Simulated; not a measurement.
# Cs2Pd4F10, PBE: a self-consistent calculation at fixed positions

Program: an electronic-structure code (development build), plane waves with its own PAW datasets. The cell is strained, with displaced atoms. It was generated, and needn't be a real material.

## Input

Lengths are in Å, energies in eV and positions fractional. Keys for the starting density, mixing and convergence are left out.

```yaml
crystal:
  lattice:
    - [-3.282395, 3.894993, 5.359804]
    - [6.525725, 0.020766, -0.038808]
    - [3.307588, 3.929364, -5.369772]
  atoms:
    - { symbol: Cs, position: [0.638973, 0.393588, 0.850853] }
    - { symbol: Cs, position: [0.35802, 0.633496, 0.119127] }
    - { symbol: Pd, position: [0.975807, 0.003277, 0.985341] }
    - { symbol: Pd, position: [0.497963, 0.987098, 0.51507] }
    - { symbol: Pd, position: [0.018201, 0.981722, 0.528805] }
    - { symbol: Pd, position: [0.035579, 0.492364, 0.530525] }
    - { symbol: F, position: [0.350925, 0.096413, 0.155533] }
    - { symbol: F, position: [0.668305, 0.920106, 0.831249] }
    - { symbol: F, position: [0.030637, 0.359798, 0.792204] }
    - { symbol: F, position: [0.679031, 0.829213, 0.470116] }
    - { symbol: F, position: [0.948783, 0.12446, 0.183774] }
    - { symbol: F, position: [0.299696, 0.620731, 0.517074] }
    - { symbol: F, position: [0.9522, 0.611629, 0.193422] }
    - { symbol: F, position: [0.307649, 0.128203, 0.557347] }
    - { symbol: F, position: [0.043825, 0.86162, 0.824987] }
    - { symbol: F, position: [0.682343, 0.36508, 0.451915] }
kpoints:
  mp_grid: { grid: [3, 3, 3], shift: [0.0, 0.5, 0.5] }
magnetization:
  spin_polarized: false
scf:
  occupations: { method: fermi_dirac, width: 0.0755 }
  lower_state_search: "off"
hamiltonian:
  pseudopotentials: { kind: paw }
  xc: pbe
basis:
  ecutwfc: 420
```

## Result

- Free energy: -47311.4804 eV per cell, -2956.9675 eV per atom (its zero depends on the PAW datasets)
- Energy extrapolated to zero smearing: -47311.3718 eV per cell
- Valence electrons: 160
- k-points at the start of the run: 14
- Spin: not polarised

Electrons near each atom are the smooth valence density's integral over a sphere (radii in Å: Cs 1.40, Pd 1.40, F 0.96). The spheres may overlap, only waves up to 11 Å⁻¹ are summed, and the values aren't ionic charges.

| Atom | Electrons |
|---|---|
| Cs 1 | 6.71 |
| Cs 2 | 6.70 |
| Pd 3 | 17.19 |
| Pd 4 | 17.03 |
| Pd 5 | 17.44 |
| Pd 6 | 18.05 |
| F 7 | 6.62 |
| F 8 | 6.71 |
| F 9 | 6.84 |
| F 10 | 6.64 |
| F 11 | 6.65 |
| F 12 | 6.79 |
| F 13 | 6.64 |
| F 14 | 6.73 |
| F 15 | 6.72 |
| F 16 | 6.63 |

Long-wave Fourier components of the smooth valence density, as its integral over the cell times exp(-iG·r), in electrons:

| h k l | d, Å | Re | Im |
|---|---|---|---|
| 0 0 1 | 6.321 | -31.5 | 9.68 |
| 1 0 0 | 6.306 | 31.0 | -2.20 |
| 1 -1 -1 | 5.599 | 30.7 | -0.84 |
| 0 1 0 | 5.540 | 31.1 | 2.32 |
| 1 0 -1 | 5.345 | 13.9 | 1.44 |
| 0 1 1 | 5.027 | 3.47 | 1.58 |
| 1 -1 0 | 4.996 | -0.90 | 3.40 |
| 1 0 1 | 3.912 | 8.70 | 12.0 |
| 1 -1 -2 | 3.682 | 3.56 | -0.95 |
| 2 -1 -1 | 3.664 | -3.98 | 2.11 |
| 1 1 0 | 3.642 | -2.66 | 1.64 |
| 0 1 -1 | 3.636 | 4.20 | -6.23 |
| 1 -2 -1 | 3.263 | -25.9 | 10.0 |
| 1 0 -2 | 3.246 | 23.4 | -0.59 |

This state isn't known to be the ground state.
